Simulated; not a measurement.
# K2Al2F8, a composed functional: a self-consistent calculation at fixed positions

Program: an electronic-structure code (development build), plane waves with its own PAW datasets. The cell is a slab in vacuum. It was generated, and needn't be a real material.

## Input

Lengths are in Å, energies in eV and positions fractional. Keys for the starting density, mixing and convergence are left out.

```yaml
crystal:
  lattice:
    - [4.837216, 0.0, 0.0]
    - [-0.364425, -11.409603, 0.0]
    - [0.0, 0.0, 19.19772876]
  atoms:
    - { symbol: K, position: [0.987087, 0.190725, 0.54227085] }
    - { symbol: K, position: [0.494989, 0.376832, 0.47369514] }
    - { symbol: Al, position: [0.006154, 0.879427, 0.48231227] }
    - { symbol: Al, position: [0.509035, 0.683923, 0.55170485] }
    - { symbol: F, position: [0.993806, 0.943123, 0.55723929] }
    - { symbol: F, position: [0.483423, 0.611988, 0.47178428] }
    - { symbol: F, position: [0.993884, 0.428323, 0.53532695] }
    - { symbol: F, position: [0.514092, 0.133222, 0.4910456] }
    - { symbol: F, position: [0.332367, 0.94073, 0.45396961] }
    - { symbol: F, position: [0.228158, 0.758747, 0.51688481] }
    - { symbol: F, position: [0.700242, 0.795291, 0.50748044] }
    - { symbol: F, position: [0.776713, 0.973137, 0.44276071] }
kpoints:
  mp_grid: { grid: [4, 2, 1], shift: [0.5, 0.5, 0.0] }
magnetization:
  spin_polarized: false
scf:
  occupations: { method: fermi_dirac }
  lower_state_search: "off"
hamiltonian:
  pseudopotentials: { kind: paw }
  xc: { exchange: r2scan, correlation: pbe }
efield:
  axis: 3
  dipole_correction: true
basis:
  ecutwfc: 500
```

## Result

- Free energy: -10650.5033 eV per cell, -887.5419 eV per atom (its zero depends on the PAW datasets)
- Energy extrapolated to zero smearing: -10650.3773 eV per cell
- Valence electrons: 80
- k-points at the start of the run: 4
- Spin: not polarised

Electrons near each atom are the smooth valence density's integral over a sphere (radii in Å: K 1.40, Al 1.40, F 0.96). The spheres may overlap, only waves up to 11 Å⁻¹ are summed, and the values aren't ionic charges.

| Atom | Electrons |
|---|---|
| K 1 | 7.82 |
| K 2 | 7.81 |
| Al 3 | 4.96 |
| Al 4 | 3.37 |
| F 5 | 6.87 |
| F 6 | 6.78 |
| F 7 | 6.68 |
| F 8 | 6.61 |
| F 9 | 6.71 |
| F 10 | 6.85 |
| F 11 | 6.85 |
| F 12 | 6.73 |

Long-wave Fourier components of the smooth valence density, as the integral over the cell of the density times exp(-iG·r), in electrons:

| h k l | d, Å | Re | Im |
|---|---|---|---|
| 0 0 1 | 19.198 | -77.1 | 0.32 |
| 0 1 0 | 11.410 | 13.4 | 6.21 |
| 0 1 1 | 9.808 | -11.4 | -7.36 |
| 0 1 -1 | 9.808 | -13.4 | -4.67 |
| 0 0 2 | 9.599 | 68.8 | -0.45 |
| 0 1 2 | 7.345 | 7.55 | 7.91 |
| 0 1 -2 | 7.345 | 11.5 | 3.07 |
| 0 0 3 | 6.399 | -56.6 | 0.31 |
| 0 2 0 | 5.705 | 3.10 | 10.3 |
| 0 1 3 | 5.581 | -2.72 | -7.86 |
| 0 1 -3 | 5.581 | -8.06 | -1.76 |
| 0 2 1 | 5.468 | -2.00 | -13.3 |
| 0 2 -1 | 5.468 | -2.60 | -5.95 |
| 0 2 2 | 4.904 | -0.36 | 14.7 |

This state isn't known to be the ground state.
